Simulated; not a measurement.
# Ba2S2H2, r2SCAN with spin-orbit coupling: a self-consistent calculation at fixed positions

Program: an electronic-structure code (development build), plane waves with its own PAW datasets. The cell is a known structure type with other elements put in, then strained and with its atoms displaced. It was generated, and needn't be a real material.

## Input

Lengths are in Å, energies in eV and positions fractional. Keys for the starting density, mixing and convergence are left out.

```yaml
crystal:
  lattice:
    - [2.95981, 3.013468, -2.3e-05]
    - [2.95876, -3.012437, 0.000317]
    - [1.711756, 0.000691, -6.963132]
  atoms:
    - { symbol: Ba, position: [0.302995, 0.28413, 0.788387] }
    - { symbol: Ba, position: [0.677105, 0.699855, 0.213451] }
    - { symbol: S, position: [0.875301, 0.837621, 0.627427] }
    - { symbol: S, position: [0.151227, 0.140362, 0.380276] }
    - { symbol: H, position: [0.25973, 0.738994, 0.997678] }
    - { symbol: H, position: [0.739071, 0.251738, 0.998476] }
kpoints:
  mp_grid: { grid: [4, 4, 3], shift: [0.0, 0.0, 0.5] }
magnetization:
  noncollinear: true
  spin_orbit: true
scf:
  occupations: { method: fermi_dirac }
hamiltonian:
  pseudopotentials: { kind: paw_fr }
  xc: r2scan
basis:
  ecutwfc: 500
```

## Result

- Free energy: -13751.8403 eV per cell, -2291.9734 eV per atom (its zero depends on the PAW datasets)
- Energy extrapolated to zero smearing: -13751.8403 eV per cell
- Valence electrons: 34
- k-points at the start of the run: 26
- Spin: spinor wavefunctions, with every site's spin moment under 0.01 μB

Electrons near each atom are the smooth valence density's integral over a sphere (radii in Å: Ba 1.40, S 1.32, H 0.66). The spheres may overlap, only waves up to 11 Å⁻¹ are summed, and the values aren't ionic charges.

| Atom | Electrons |
|---|---|
| Ba 1 | 7.40 |
| Ba 2 | 7.39 |
| S 3 | 5.39 |
| S 4 | 5.39 |
| H 5 | 0.67 |
| H 6 | 0.67 |

Long-wave Fourier components of the smooth valence density, as its integral over the cell times exp(-iG·r), in electrons:

| h k l | d, Å | Re | Im |
|---|---|---|---|
| 0 0 1 | 6.963 | -1.68 | 0.19 |
| 1 0 0 | 4.160 | 0.82 | -0.71 |
| 0 1 0 | 4.158 | 1.68 | 0.16 |
| 1 0 1 | 3.878 | 0.73 | 1.24 |
| 0 1 1 | 3.877 | 1.52 | 0.07 |
| 0 0 2 | 3.482 | -5.94 | 0.13 |
| 1 0 -1 | 3.327 | -7.68 | -0.58 |
| 0 1 -1 | 3.326 | -7.19 | -0.36 |
| 1 -1 0 | 3.013 | 10.2 | -0.66 |
| 1 0 2 | 2.931 | 8.66 | -0.26 |
| 0 1 2 | 2.930 | 8.36 | 0.25 |
| 1 1 1 | 2.913 | -5.85 | -0.36 |
| 1 1 0 | 2.874 | -4.65 | -0.48 |
| 1 -1 1 | 2.765 | -2.31 | 0.54 |

This state isn't known to be the ground state.
